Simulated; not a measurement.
# La6S8, a composed functional: a self-consistent calculation at fixed positions

Program: an electronic-structure code (development build), plane waves with its own PAW datasets. The cell matches entry 1539322 of the Crystallography Open Database, at 1.031 times its volume per atom.

## Input

Lengths are in Å, energies in eV and positions fractional. Keys for the starting density, mixing and convergence are left out.

```yaml
crystal:
  lattice:
    - [-4.39407085, 4.39407085, 4.39407085]
    - [4.39407085, -4.39407085, 4.39407085]
    - [4.39407085, 4.39407085, -4.39407085]
  atoms:
    - { symbol: La, position: [0.25, 0.625, 0.375] }
    - { symbol: La, position: [0.375, 0.25, 0.625] }
    - { symbol: La, position: [0.75, 0.875, 0.125] }
    - { symbol: La, position: [0.125, 0.75, 0.875] }
    - { symbol: La, position: [0.625, 0.375, 0.25] }
    - { symbol: La, position: [0.875, 0.125, 0.75] }
    - { symbol: S, position: [0.15, 0.15, 0.15] }
    - { symbol: S, position: [0.85, 0.5, 0.0] }
    - { symbol: S, position: [0.5, 0.0, 0.35] }
    - { symbol: S, position: [0.0, 0.85, 0.5] }
    - { symbol: S, position: [0.35, 0.5, 0.0] }
    - { symbol: S, position: [0.65, 0.65, 0.65] }
    - { symbol: S, position: [0.0, 0.35, 0.5] }
    - { symbol: S, position: [0.5, 0.0, 0.85] }
kpoints:
  mp_grid: { grid: [3, 3, 3], shift: [0.5, 0.5, 0.5] }
magnetization:
  spin_polarized: false
scf:
  occupations: { method: fermi_dirac }
  lower_state_search: "off"
hamiltonian:
  pseudopotentials: { kind: paw }
  xc: { exchange: rpbe, correlation: lda }
basis:
  ecutwfc: 420
```

## Result

- Free energy: -45356.4259 eV per cell, -3239.7447 eV per atom (its zero depends on the PAW datasets)
- Energy extrapolated to zero smearing: -45356.2303 eV per cell
- Valence electrons: 114
- k-points at the start of the run: 4
- Spin: not polarised

Electrons near each atom are the smooth valence density's integral over a sphere (radii in Å: La 1.40, S 1.32). The spheres may overlap, only waves up to 11 Å⁻¹ are summed, and the values aren't ionic charges.

| Atom | Electrons |
|---|---|
| La 1 | 8.20 |
| La 2 | 8.20 |
| La 3 | 8.20 |
| La 4 | 8.20 |
| La 5 | 8.20 |
| La 6 | 8.20 |
| S 7 | 5.47 |
| S 8 | 5.47 |
| S 9 | 5.47 |
| S 10 | 5.47 |
| S 11 | 5.47 |
| S 12 | 5.47 |
| S 13 | 5.47 |
| S 14 | 5.47 |

Long-wave Fourier components of the smooth valence density, as its integral over the cell times exp(-iG·r), in electrons:

| h k l | d, Å | Re | Im |
|---|---|---|---|
| 0 1 1 | 3.588 | 1.25 | 8.08 |
| 0 1 -2 | 3.588 | 1.25 | 8.08 |
| 0 2 -1 | 3.588 | -1.25 | 8.08 |
| 1 0 1 | 3.588 | 1.25 | 8.08 |
| 1 0 -2 | 3.588 | -1.25 | -8.08 |
| 1 1 0 | 3.588 | 1.25 | 8.08 |
| 1 1 -2 | 3.588 | -1.25 | -8.08 |
| 1 -2 0 | 3.588 | 1.25 | 8.08 |
| 1 -2 1 | 3.588 | -1.25 | -8.08 |
| 2 0 -1 | 3.588 | 1.25 | -8.08 |
| 2 -1 0 | 3.588 | -1.25 | 8.08 |
| 2 -1 -1 | 3.588 | -1.25 | 8.08 |
| 0 0 2 | 3.107 | -0.44 | 0.00 |
| 0 2 0 | 3.107 | -0.44 | 0.00 |

This state isn't known to be the ground state.
